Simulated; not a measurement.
# NdSe2, PBE with spin-orbit coupling: a self-consistent calculation at fixed positions

Program: an electronic-structure code (development build), plane waves with its own PAW datasets. The cell is a crystal's, with a point defect. It was generated, and needn't be a real material.

## Input

Lengths are in Å, energies in eV and positions fractional. Keys for the starting density, mixing and convergence are left out.

```yaml
crystal:
  lattice:
    - [-2.963772, 0.005631, 2.970789]
    - [2.980041, -0.006358, 2.987059]
    - [-0.011989, 5.91609, -0.000727]
  atoms:
    - { symbol: Nd, position: [0.030473, 0.999029, 0.993631], spin: 3, spin_axis: [-0.70627, 0.00134, 0.70794] }
    - { symbol: Se, position: [0.016627, 0.999523, 0.486464] }
    - { symbol: Se, position: [0.507699, 0.504383, 0.005979] }
kpoints:
  mp_grid: { grid: [4, 4, 3], shift: [0.0, 0.0, 0.0] }
magnetization:
  noncollinear: true
  spin_orbit: true
scf:
  occupations: { method: fermi_dirac }
hamiltonian:
  pseudopotentials: { kind: paw_fr }
  xc: pbe
basis:
  ecutwfc: 420
```

## Result

- Free energy: -18280.1495 eV per cell, -6093.3832 eV per atom (its zero depends on the PAW datasets)
- Energy extrapolated to zero smearing: -18280.0883 eV per cell
- Valence electrons: 46
- k-points at the start of the run: 48
- Spin: spinor wavefunctions
- Total spin moment of the cell: about (-1.4, 0.0, 1.4) μB

Electrons near each atom are the smooth valence density's integral over a sphere (radii in Å: Nd 1.40, Se 1.40). The spheres may overlap, only waves up to 11 Å⁻¹ are summed, and the values aren't ionic charges. The spin moments are the program's own, under a smooth weight round each atom that overlaps its neighbours', so an atom can show some of a neighbour's spin and they needn't add up to the total.

| Atom | Electrons | Spin moment (x, y, z), μB |
|---|---|---|
| Nd 1 | 11.43 | -1.99, 0.00, 1.98 |
| Se 2 | 14.82 | 0.33, 0.00, -0.33 |
| Se 3 | 15.08 | 0.10, 0.00, -0.10 |

Long-wave Fourier components of the smooth valence density, as its integral over the cell times exp(-iG·r), in electrons:

| h k l | d, Å | Re | Im |
|---|---|---|---|
| 0 0 1 | 5.916 | 11.0 | -1.33 |
| 0 1 0 | 4.219 | 8.97 | 0.46 |
| 1 0 0 | 4.196 | 8.71 | -2.46 |
| 0 1 -1 | 3.440 | -15.9 | 0.61 |
| 0 1 1 | 3.430 | -15.9 | 0.07 |
| 1 0 1 | 3.427 | -16.0 | 0.06 |
| 1 0 -1 | 3.418 | -15.9 | 0.59 |
| 1 1 0 | 2.979 | 28.0 | -3.12 |
| 1 -1 0 | 2.972 | 28.0 | -2.65 |
| 0 0 2 | 2.958 | 27.8 | 1.51 |
| 1 1 -1 | 2.661 | 5.65 | 0.21 |
| 1 1 1 | 2.660 | 5.51 | -1.77 |
| 1 -1 1 | 2.660 | 5.54 | -1.22 |
| 1 -1 -1 | 2.651 | 5.62 | 0.76 |

This state isn't known to be the ground state. An open f shell has many self-consistent states, and a run often ends in a higher one.
